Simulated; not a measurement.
# In2ZnTe4, PBE: a self-consistent calculation at fixed positions

Program: an electronic-structure code (development build), plane waves with its own PAW datasets. The cell is strained, with displaced atoms. It was generated, and needn't be a real material.

## Input

Lengths are in Å, energies in eV and positions fractional. Keys for the starting density, mixing and convergence are left out.

```yaml
crystal:
  lattice:
    - [-0.066104, 6.061196, 0.014713]
    - [6.206233, -0.066104, 0.022456]
    - [3.047616, 2.982838, -6.186253]
  atoms:
    - { symbol: In, position: [0.491224, 0.514911, 0.992026] }
    - { symbol: In, position: [0.786988, 0.233455, 0.482655] }
    - { symbol: Zn, position: [0.993074, 0.005769, 0.983697] }
    - { symbol: Te, position: [0.343262, 0.34126, 0.768395] }
    - { symbol: Te, position: [0.660322, 0.141804, 0.207039] }
    - { symbol: Te, position: [0.899897, 0.871282, 0.749726] }
    - { symbol: Te, position: [0.166891, 0.633149, 0.237477] }
kpoints:
  mp_grid: { grid: [4, 3, 3], shift: [0.0, 0.0, 0.5] }
magnetization:
  spin_polarized: false
scf:
  occupations: { method: methfessel_paxton, width: 0.0908 }
  lower_state_search: "off"
hamiltonian:
  pseudopotentials: { kind: paw }
  xc: pbe
basis:
  ecutwfc: 420
```

## Result

- Free energy: -42435.5673 eV per cell, -6062.2239 eV per atom (its zero depends on the PAW datasets)
- Energy extrapolated to zero smearing: -42435.5673 eV per cell
- Valence electrons: 102
- k-points at the start of the run: 19
- Spin: not polarised

Electrons near each atom are the smooth valence density's integral over a sphere (radii in Å: In 1.40, Zn 1.40, Te 1.40). The spheres may overlap, only waves up to 11 Å⁻¹ are summed, and the values aren't ionic charges.

| Atom | Electrons |
|---|---|
| In 1 | 11.70 |
| In 2 | 11.50 |
| Zn 3 | 11.53 |
| Te 4 | 14.21 |
| Te 5 | 14.26 |
| Te 6 | 14.26 |
| Te 7 | 14.25 |

Long-wave Fourier components of the smooth valence density, as its integral over the cell times exp(-iG·r), in electrons:

| h k l | d, Å | Re | Im |
|---|---|---|---|
| 0 0 1 | 6.205 | 17.1 | 0.90 |
| 0 1 0 | 5.566 | 2.41 | -12.1 |
| 0 1 1 | 5.534 | -0.34 | 11.1 |
| 1 0 0 | 5.456 | 5.23 | 6.57 |
| 1 0 1 | 5.435 | -1.15 | -5.58 |
| 1 -1 0 | 4.383 | 10.3 | 7.10 |
| 1 1 1 | 4.289 | 9.88 | -4.05 |
| 1 -1 1 | 3.583 | 29.0 | 44.2 |
| 1 -1 -1 | 3.577 | 17.5 | -44.8 |
| 1 1 0 | 3.542 | 30.1 | 39.5 |
| 1 1 2 | 3.514 | 27.1 | -38.9 |
| 0 1 -1 | 3.454 | 0.14 | 3.38 |
| 0 1 2 | 3.430 | 1.81 | -9.65 |
| 1 0 -1 | 3.424 | -5.85 | -10.6 |

This state isn't known to be the ground state.
